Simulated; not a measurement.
# La9Tl3, r2SCAN: a self-consistent calculation at fixed positions

Program: an electronic-structure code (development build), plane waves with its own PAW datasets. The cell is a slab in vacuum. It was generated, and needn't be a real material.

## Input

Lengths are in Å, energies in eV and positions fractional. Keys for the starting density, mixing and convergence are left out.

```yaml
crystal:
  lattice:
    - [5.083735, 0.0, 0.0]
    - [0.888273, -11.762552, 0.0]
    - [0.0, 0.0, 22.85748435]
  atoms:
    - { symbol: La, position: [0.493658, 0.602974, 0.37238648] }
    - { symbol: La, position: [0.486548, 0.992708, 0.47166299] }
    - { symbol: La, position: [0.489446, 0.388529, 0.57434873] }
    - { symbol: La, position: [0.492407, 0.295219, 0.42138227] }
    - { symbol: La, position: [0.506048, 0.689852, 0.52553452] }
    - { symbol: La, position: [0.489708, 0.081042, 0.62813056] }
    - { symbol: La, position: [0.992895, 0.801963, 0.42007765] }
    - { symbol: La, position: [0.997111, 0.199731, 0.52423427] }
    - { symbol: La, position: [0.00264, 0.587751, 0.62746111] }
    - { symbol: Tl, position: [0.001055, 0.100033, 0.37186944] }
    - { symbol: Tl, position: [0.997173, 0.497821, 0.47476666] }
    - { symbol: Tl, position: [0.996424, 0.894273, 0.57866513] }
kpoints:
  mp_grid: { grid: [4, 2, 1], shift: [0.0, 0.0, 0.0] }
magnetization:
  spin_polarized: false
scf:
  occupations: { method: fermi_dirac }
  lower_state_search: "off"
hamiltonian:
  pseudopotentials: { kind: paw }
  xc: r2scan
efield:
  axis: 3
  dipole_correction: true
  amplitude: 0.218
basis:
  ecutwfc: 500
```

## Result

- Free energy: -90753.9731 eV per cell, -7562.8311 eV per atom (its zero depends on the PAW datasets)
- Energy extrapolated to zero smearing: -90753.6311 eV per cell
- Valence electrons: 138
- k-points at the start of the run: 6
- Spin: not polarised

Electrons near each atom are the smooth valence density's integral over a sphere (radii in Å: La 1.40, Tl 1.40). The spheres may overlap, only waves up to 11 Å⁻¹ are summed, and the values aren't ionic charges.

| Atom | Electrons |
|---|---|
| La 1 | 8.16 |
| La 2 | 8.21 |
| La 3 | 8.23 |
| La 4 | 8.16 |
| La 5 | 8.20 |
| La 6 | 8.12 |
| La 7 | 8.21 |
| La 8 | 8.24 |
| La 9 | 8.15 |
| Tl 10 | 11.26 |
| Tl 11 | 11.32 |
| Tl 12 | 11.29 |

Long-wave Fourier components of the smooth valence density, as its integral over the cell times exp(-iG·r), in electrons:

| h k l | d, Å | Re | Im |
|---|---|---|---|
| 0 0 1 | 22.858 | -116 | -1.59 |
| 0 1 0 | 11.763 | 1.80 | 0.18 |
| 0 0 2 | 11.429 | 63.2 | 1.91 |
| 0 1 1 | 10.459 | -2.48 | -0.72 |
| 0 1 -1 | 10.459 | 1.23 | 0.14 |
| 0 1 2 | 8.197 | 0.59 | 0.50 |
| 0 1 -2 | 8.197 | -5.21 | 0.43 |
| 0 0 3 | 7.619 | -9.91 | -0.70 |
| 0 1 3 | 6.395 | 2.91 | 1.01 |
| 0 1 -3 | 6.395 | 8.08 | -1.72 |
| 0 2 0 | 5.881 | 10.6 | -13.4 |
| 0 0 4 | 5.714 | -19.9 | -1.16 |
| 0 2 1 | 5.696 | -13.1 | 11.3 |
| 0 2 -1 | 5.696 | -2.00 | 2.33 |

This state isn't known to be the ground state.
